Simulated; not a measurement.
# N, PBE: a self-consistent calculation at fixed positions

Program: an electronic-structure code (development build), plane waves with its own PAW datasets. The system is an isolated atom, molecule or cluster in a periodic box.

## Input

Lengths are in Å, energies in eV and positions fractional. Keys for the starting density, mixing and convergence are left out.

```yaml
crystal:
  lattice:
    - [8.540038, 0.0, 0.0]
    - [0.0, 8.673439, 0.0]
    - [0.0, 0.0, 8.671757]
  atoms:
    - { symbol: "N", position: [0.5, 0.5, 0.5], spin: 3.0 }
kpoints:
  mp_grid: { grid: [1, 1, 1], shift: [0.0, 0.0, 0.0] }
magnetization:
  spin_polarized: true
scf:
  occupations: { method: methfessel_paxton, width: 0.0919 }
hamiltonian:
  pseudopotentials: { kind: paw }
  xc: pbe
basis:
  ecutwfc: 420
```

## Result

- Free energy: -378.7296 eV per cell, -378.7296 eV per atom (its zero depends on the PAW datasets)
- Energy extrapolated to zero smearing: -378.7296 eV per cell
- Valence electrons: 5
- k-points at the start of the run: 1
- Spin: collinear
- Total spin moment of the cell: about 3.0 μB

Electrons near each atom are the smooth valence density's integral over a sphere (radii in Å: N 1.02). The spheres may overlap, only waves up to 11 Å⁻¹ are summed, and the values aren't ionic charges. The spin moments are the program's own, from other spheres that don't overlap.

| Atom | Electrons | Spin moment, μB |
|---|---|---|
| N 1 | 4.03 | 3.00 |

Long-wave Fourier components of the smooth valence density, as its integral over the cell times exp(-iG·r), in electrons:

| h k l | d, Å | Re | Im |
|---|---|---|---|
| 0 1 0 | 8.673 | -4.71 | 0.00 |
| 0 0 1 | 8.672 | -4.71 | 0.00 |
| 1 0 0 | 8.540 | -4.70 | 0.00 |
| 0 1 1 | 6.133 | 4.44 | 0.00 |
| 0 1 -1 | 6.133 | 4.44 | 0.00 |
| 1 1 0 | 6.085 | 4.43 | 0.00 |
| 1 -1 0 | 6.085 | 4.43 | 0.00 |
| 1 0 1 | 6.085 | 4.43 | 0.00 |
| 1 0 -1 | 6.085 | 4.43 | 0.00 |
| 1 1 1 | 4.981 | -4.19 | 0.00 |
| 1 1 -1 | 4.981 | -4.19 | 0.00 |
| 1 -1 1 | 4.981 | -4.19 | 0.00 |
| 1 -1 -1 | 4.981 | -4.19 | 0.00 |
| 0 2 0 | 4.337 | 3.97 | 0.00 |

This state isn't known to be the ground state.
